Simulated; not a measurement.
# Al4Hg2Se8, PBEsol: a self-consistent calculation at fixed positions

Program: an electronic-structure code (development build), plane waves with its own PAW datasets. The cell is a slab in vacuum. It was generated, and needn't be a real material.

## Input

Lengths are in Å, energies in eV and positions fractional. Keys for the starting density, mixing and convergence are left out.

```yaml
crystal:
  lattice:
    - [5.720928, 0.0, 0.0]
    - [0.394645, 5.770565, 0.0]
    - [0.0, 0.0, 24.55218311]
  atoms:
    - { symbol: Al, position: [0.206304, 0.728898, 0.47885914] }
    - { symbol: Al, position: [0.683521, 0.211572, 0.68313703] }
    - { symbol: Hg, position: [0.171592, 0.172453, 0.36963712] }
    - { symbol: Hg, position: [0.68589, 0.694089, 0.58123347] }
    - { symbol: Se, position: [0.486401, 0.460401, 0.31686297] }
    - { symbol: Se, position: [0.941844, 0.976251, 0.51995926] }
    - { symbol: Se, position: [0.926776, 0.466346, 0.43526692] }
    - { symbol: Se, position: [0.439994, 0.955903, 0.63907871] }
    - { symbol: Se, position: [0.927152, 0.942085, 0.31981277] }
    - { symbol: Se, position: [0.436672, 0.439517, 0.52583738] }
    - { symbol: Se, position: [0.430026, 0.926584, 0.43289251] }
    - { symbol: Se, position: [0.972094, 0.446943, 0.63088689] }
    - { symbol: Al, position: [0.684358, 0.682928, 0.37890219] }
    - { symbol: Al, position: [0.132157, 0.249744, 0.58319222] }
kpoints:
  mp_grid: { grid: [3, 3, 1], shift: [0.0, 0.5, 0.0] }
magnetization:
  spin_polarized: false
scf:
  occupations: { method: fermi_dirac }
hamiltonian:
  pseudopotentials: { kind: paw }
  xc: pbesol
basis:
  ecutwfc: 420
efield:
  axis: 3
  dipole_correction: true
  amplitude: 0.195
```

## Result

- Free energy: -72827.8061 eV per cell, -5201.9861 eV per atom (its zero depends on the PAW datasets)
- Energy extrapolated to zero smearing: -72827.6946 eV per cell
- Valence electrons: 180
- k-points at the start of the run: 5
- Spin: not polarised

Electrons near each atom are the smooth valence density's integral over a sphere (radii in Å: Al 1.40, Hg 1.40, Se 1.40). The spheres may overlap, only waves up to 11 Å⁻¹ are summed, and the values aren't ionic charges.

| Atom | Electrons |
|---|---|
| Al 1 | 2.74 |
| Al 2 | 1.84 |
| Hg 3 | 18.73 |
| Hg 4 | 18.79 |
| Se 5 | 14.85 |
| Se 6 | 15.12 |
| Se 7 | 15.13 |
| Se 8 | 15.12 |
| Se 9 | 14.97 |
| Se 10 | 15.12 |
| Se 11 | 15.36 |
| Se 12 | 15.54 |
| Al 13 | 2.37 |
| Al 14 | 3.06 |

Long-wave Fourier components of the smooth valence density, as its integral over the cell times exp(-iG·r), in electrons:

| h k l | d, Å | Re | Im |
|---|---|---|---|
| 0 0 1 | 24.552 | -134 | -16.5 |
| 0 0 2 | 12.276 | 37.8 | 8.75 |
| 0 0 3 | 8.184 | 31.9 | 15.2 |
| 0 0 4 | 6.138 | -37.1 | -24.9 |
| 0 1 0 | 5.771 | 0.98 | 1.87 |
| 1 0 0 | 5.708 | 1.03 | 2.97 |
| 0 1 1 | 5.617 | -10.5 | -11.1 |
| 0 1 -1 | 5.617 | 12.2 | 2.30 |
| 1 0 1 | 5.559 | -12.8 | -10.4 |
| 1 0 -1 | 5.559 | 10.3 | 4.77 |
| 0 1 2 | 5.222 | 13.4 | 20.8 |
| 0 1 -2 | 5.222 | -22.7 | -2.58 |
| 1 0 2 | 5.176 | 20.4 | 15.0 |
| 1 0 -2 | 5.176 | -19.2 | -7.71 |

This state isn't known to be the ground state.
